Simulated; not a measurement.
# B2O6Li2Cd2, r2SCAN: a self-consistent calculation at fixed positions

Program: an electronic-structure code (development build), plane waves with its own PAW datasets. The cell is a known structure type with other elements put in, at an estimated volume, with no exact symmetry. It was generated, and needn't be a real material.

## Input

Lengths are in Å, energies in eV and positions fractional. Keys for the starting density, mixing and convergence are left out.

```yaml
crystal:
  lattice:
    - [2.02358519, 4.16832956, 2.70713815]
    - [6.29988846, -0.04791811, 0.01865935]
    - [-0.05105702, 0.1294601, -5.39402825]
  atoms:
    - { symbol: B, position: [0.190543, 0.739672, 0.931269] }
    - { symbol: B, position: [0.807251, 0.263643, 0.073871] }
    - { symbol: O, position: [0.367172, 0.817645, 0.849949] }
    - { symbol: O, position: [0.626238, 0.181894, 0.135088] }
    - { symbol: O, position: [0.269482, 0.701968, 0.22813] }
    - { symbol: O, position: [0.73073, 0.301642, 0.782563] }
    - { symbol: Li, position: [0.427168, 0.333964, 0.365652] }
    - { symbol: Li, position: [0.57284, 0.664493, 0.63991] }
    - { symbol: Cd, position: [0.16071, 0.231865, 0.738116] }
    - { symbol: Cd, position: [0.848552, 0.765098, 0.260352] }
    - { symbol: O, position: [0.050298, 0.3199, 0.289887] }
    - { symbol: O, position: [0.958588, 0.683398, 0.714635] }
kpoints:
  mp_grid: { grid: [4, 3, 4], shift: [0.0, 0.0, 0.0] }
magnetization:
  spin_polarized: false
scf:
  occupations: { method: fermi_dirac, width: 0.034 }
  lower_state_search: "off"
hamiltonian:
  pseudopotentials: { kind: paw }
  xc: r2scan
basis:
  ecutwfc: 500
```

## Result

- Free energy: -20680.8396 eV per cell, -1723.4033 eV per atom (its zero depends on the PAW datasets)
- Energy extrapolated to zero smearing: -20680.8396 eV per cell
- Valence electrons: 88
- k-points at the start of the run: 26
- Spin: not polarised

Electrons near each atom are the smooth valence density's integral over a sphere (radii in Å: B 1.15, O 0.95, Li 1.40, Cd 1.40). The spheres may overlap, only waves up to 11 Å⁻¹ are summed, and the values aren't ionic charges.

| Atom | Electrons |
|---|---|
| B 1 | 4.73 |
| B 2 | 4.79 |
| O 3 | 5.80 |
| O 4 | 5.83 |
| O 5 | 5.82 |
| O 6 | 5.83 |
| Li 7 | 3.45 |
| Li 8 | 3.49 |
| Cd 9 | 18.59 |
| Cd 10 | 18.58 |
| O 11 | 5.83 |
| O 12 | 5.85 |

Long-wave Fourier components of the smooth valence density, as its integral over the cell times exp(-iG·r), in electrons:

| h k l | d, Å | Re | Im |
|---|---|---|---|
| 0 1 0 | 5.716 | -2.72 | 0.13 |
| 0 0 1 | 4.601 | 4.18 | 0.30 |
| 1 0 -1 | 4.507 | -24.3 | 1.65 |
| 1 1 0 | 4.410 | -13.8 | 0.71 |
| 1 0 0 | 4.247 | 16.7 | -0.94 |
| 1 1 -1 | 4.044 | -14.6 | 0.30 |
| 0 1 1 | 4.020 | 24.1 | 0.05 |
| 0 1 -1 | 3.265 | -14.4 | -0.63 |
| 1 -1 -1 | 3.186 | -9.09 | -0.69 |
| 1 2 0 | 3.034 | -16.4 | 0.73 |
| 1 -1 0 | 2.879 | 6.46 | -1.17 |
| 0 2 0 | 2.858 | -48.0 | -0.20 |
| 1 2 -1 | 2.729 | 8.62 | -0.26 |
| 1 1 1 | 2.710 | 27.2 | 0.38 |

This state isn't known to be the ground state.
